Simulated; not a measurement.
# Sr4Ru4Ge4, r2SCAN: a self-consistent calculation at fixed positions

Program: an electronic-structure code (development build), plane waves with its own PAW datasets. The cell is a known structure type with other elements put in, at an estimated volume. It was generated, and needn't be a real material.

## Input

Lengths are in Å, energies in eV and positions fractional. Keys for the starting density, mixing and convergence are left out.

```yaml
crystal:
  lattice:
    - [5.81458464, 0.0, 0.0]
    - [0.0, 4.23818553, 0.0]
    - [0.0, 0.0, 11.57474684]
  atoms:
    - { symbol: Sr, position: [0.1194, 0.25, 0.35634] }
    - { symbol: Sr, position: [0.3806, 0.75, 0.85634] }
    - { symbol: Sr, position: [0.6194, 0.25, 0.14366] }
    - { symbol: Sr, position: [0.8806, 0.75, 0.64366] }
    - { symbol: Ru, position: [0.1006, 0.25, 0.04415] }
    - { symbol: Ru, position: [0.3994, 0.75, 0.54415] }
    - { symbol: Ru, position: [0.6006, 0.25, 0.45585] }
    - { symbol: Ru, position: [0.8994, 0.75, 0.95585] }
    - { symbol: Ge, position: [0.3646, 0.25, 0.62877] }
    - { symbol: Ge, position: [0.1354, 0.75, 0.12877] }
    - { symbol: Ge, position: [0.8646, 0.25, 0.87123] }
    - { symbol: Ge, position: [0.6354, 0.75, 0.37123] }
kpoints:
  mp_grid: { grid: [3, 4, 2], shift: [0.0, 0.0, 0.0] }
magnetization:
  spin_polarized: false
scf:
  occupations: { method: fermi_dirac, width: 0.1047 }
  lower_state_search: "off"
hamiltonian:
  pseudopotentials: { kind: paw }
  xc: r2scan
basis:
  ecutwfc: 500
```

## Result

- Free energy: -54998.7180 eV per cell, -4583.2265 eV per atom (its zero depends on the PAW datasets)
- Energy extrapolated to zero smearing: -54998.5874 eV per cell
- Valence electrons: 160
- k-points at the start of the run: 12
- Spin: not polarised

Electrons near each atom are the smooth valence density's integral over a sphere (radii in Å: Sr 1.40, Ru 1.40, Ge 1.40). The spheres may overlap, only waves up to 11 Å⁻¹ are summed, and the values aren't ionic charges.

| Atom | Electrons |
|---|---|
| Sr 1 | 8.03 |
| Sr 2 | 8.03 |
| Sr 3 | 8.03 |
| Sr 4 | 8.03 |
| Ru 5 | 15.45 |
| Ru 6 | 15.45 |
| Ru 7 | 15.45 |
| Ru 8 | 15.45 |
| Ge 9 | 13.35 |
| Ge 10 | 13.35 |
| Ge 11 | 13.35 |
| Ge 12 | 13.35 |

Long-wave Fourier components of the smooth valence density, as its integral over the cell times exp(-iG·r), in electrons:

| h k l | d, Å | Re | Im |
|---|---|---|---|
| 0 0 2 | 5.787 | 37.8 | 0.00 |
| 1 0 1 | 5.196 | 50.6 | 0.00 |
| 1 0 -1 | 5.196 | 50.6 | 0.00 |
| 1 0 2 | 4.102 | -32.6 | 0.00 |
| 1 0 -2 | 4.102 | 32.6 | 0.00 |
| 0 1 1 | 3.980 | -0.26 | 0.00 |
| 0 1 -1 | 3.980 | 0.26 | 0.00 |
| 1 1 1 | 3.284 | 5.91 | 0.00 |
| 1 1 -1 | 3.284 | 5.91 | 0.00 |
| 1 -1 1 | 3.284 | -5.91 | 0.00 |
| 1 -1 -1 | 3.284 | -5.91 | 0.00 |
| 1 0 3 | 3.215 | 15.2 | 0.00 |
| 1 0 -3 | 3.215 | 15.2 | 0.00 |
| 1 1 2 | 2.947 | 21.9 | 0.00 |

This state isn't known to be the ground state.
